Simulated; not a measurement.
# Ni6Nb2, PBE: a self-consistent calculation at fixed positions

Program: an electronic-structure code (development build), plane waves with its own PAW datasets. The cell is strained, with displaced atoms. It was generated, and needn't be a real material.

## Input

Lengths are in Å, energies in eV and positions fractional. Keys for the starting density, mixing and convergence are left out.

```yaml
crystal:
  lattice:
    - [4.995892, 0.007614, -0.033592]
    - [0.00634, 4.089019, 0.052236]
    - [-0.029975, 0.055976, 4.506808]
  atoms:
    - { symbol: Ni, position: [0.27699, 0.978415, 0.880808] }
    - { symbol: Ni, position: [0.782732, 0.958268, 0.827913] }
    - { symbol: Ni, position: [0.781662, 0.555743, 0.149055] }
    - { symbol: Ni, position: [0.281555, 0.56163, 0.164285] }
    - { symbol: Nb, position: [0.000423, 0.019095, 0.321614] }
    - { symbol: Nb, position: [0.50028, 0.474331, 0.701651] }
    - { symbol: Ni, position: [0.990235, 0.468552, 0.628365] }
    - { symbol: Ni, position: [0.516075, 0.043703, 0.271578] }
kpoints:
  mp_grid: { grid: [4, 5, 4], shift: [0.5, 0.5, 0.5] }
magnetization:
  spin_polarized: false
scf:
  occupations: { method: fermi_dirac }
  lower_state_search: "off"
hamiltonian:
  pseudopotentials: { kind: paw }
  xc: pbe
basis:
  ecutwfc: 420
```

## Result

- Free energy: -44142.5147 eV per cell, -5517.8143 eV per atom (its zero depends on the PAW datasets)
- Energy extrapolated to zero smearing: -44142.4244 eV per cell
- Valence electrons: 134
- k-points at the start of the run: 40
- Spin: not polarised

Electrons near each atom are the smooth valence density's integral over a sphere (radii in Å: Ni 1.38, Nb 1.40). The spheres may overlap, only waves up to 11 Å⁻¹ are summed, and the values aren't ionic charges.

| Atom | Electrons |
|---|---|
| Ni 1 | 18.55 |
| Ni 2 | 18.37 |
| Ni 3 | 18.44 |
| Ni 4 | 18.47 |
| Nb 5 | 11.89 |
| Nb 6 | 11.70 |
| Ni 7 | 18.24 |
| Ni 8 | 18.30 |

Long-wave Fourier components of the smooth valence density, as the integral over the cell of the density times exp(-iG·r), in electrons:

| h k l | d, Å | Re | Im |
|---|---|---|---|
| 1 0 0 | 4.995 | 0.65 | 2.51 |
| 0 0 1 | 4.505 | 16.3 | -5.33 |
| 0 1 0 | 4.088 | 1.20 | 7.44 |
| 1 0 -1 | 3.368 | -6.45 | -14.8 |
| 1 0 1 | 3.324 | -11.9 | 7.97 |
| 1 1 0 | 3.169 | -13.1 | 1.52 |
| 1 -1 0 | 3.159 | -11.8 | -1.79 |
| 0 1 1 | 3.066 | 11.1 | 18.4 |
| 0 1 -1 | 2.990 | 6.15 | 4.59 |
| 1 -1 -1 | 2.621 | 9.15 | -12.0 |
| 1 1 1 | 2.606 | 8.24 | -1.17 |
| 1 1 -1 | 2.579 | 1.67 | -4.11 |
| 1 -1 1 | 2.553 | 2.96 | 1.01 |
| 2 0 0 | 2.498 | -10.5 | 17.6 |

This state isn't known to be the ground state. Spin polarisation was switched off, and a magnetic state may lie much lower.
